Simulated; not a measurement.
# Nb2P2, LDA: a self-consistent calculation at fixed positions

Program: an electronic-structure code (development build), plane waves with its own PAW datasets. The cell is a slab in vacuum. It was generated, and needn't be a real material.

## Input

Lengths are in Å, energies in eV and positions fractional. Keys for the starting density, mixing and convergence are left out.

```yaml
crystal:
  lattice:
    - [3.321654, 0.0, 0.0]
    - [-0.101734, -3.330243, 0.0]
    - [0.0, 0.0, 16.372518]
  atoms:
    - { symbol: Nb, position: [0.152181, 0.129131, 0.08721] }
    - { symbol: Nb, position: [0.663322, 0.157717, 0.254867] }
    - { symbol: P, position: [0.642753, 0.623521, 0.08831] }
    - { symbol: P, position: [0.151015, 0.659683, 0.257981] }
kpoints:
  mp_grid: { grid: [5, 5, 1], shift: [0.0, 0.0, 0.0] }
magnetization:
  spin_polarized: false
scf:
  occupations: { method: gaussian, width: 0.2545 }
  lower_state_search: "off"
hamiltonian:
  pseudopotentials: { kind: paw }
  xc: lda
basis:
  ecutwfc: 420
```

## Result

- Free energy: -10336.8159 eV per cell, -2584.2040 eV per atom (its zero depends on the PAW datasets)
- Energy extrapolated to zero smearing: -10336.7592 eV per cell
- Valence electrons: 36
- k-points at the start of the run: 13
- Spin: not polarised

Electrons near each atom are the smooth valence density's integral over a sphere (radii in Å: Nb 1.40, P 1.39). The spheres may overlap, only waves up to 11 Å⁻¹ are summed, and the values aren't ionic charges.

| Atom | Electrons |
|---|---|
| Nb 1 | 11.74 |
| Nb 2 | 11.73 |
| P 3 | 5.18 |
| P 4 | 5.18 |

Long-wave Fourier components of the smooth valence density, as its integral over the cell times exp(-iG·r), in electrons:

| h k l | d, Å | Re | Im |
|---|---|---|---|
| 0 0 1 | 16.372 | 14.3 | -26.6 |
| 0 0 2 | 8.186 | -8.78 | -13.2 |
| 0 0 3 | 5.457 | 0.29 | -0.03 |
| 0 0 4 | 4.093 | 4.74 | -11.2 |
| 0 1 0 | 3.330 | 6.53 | -8.34 |
| 1 0 0 | 3.320 | 0.35 | 0.22 |
| 0 0 5 | 3.275 | -10.6 | -13.2 |
| 0 1 1 | 3.263 | -3.45 | -8.02 |
| 0 1 -1 | 3.263 | 9.40 | 1.55 |
| 1 0 1 | 3.254 | 4.81 | -2.77 |
| 1 0 -1 | 3.254 | 0.22 | -4.83 |
| 0 1 2 | 3.085 | -4.52 | -0.43 |
| 0 1 -2 | 3.085 | 1.95 | 5.58 |
| 1 0 2 | 3.077 | -0.17 | -8.94 |

This state isn't known to be the ground state.
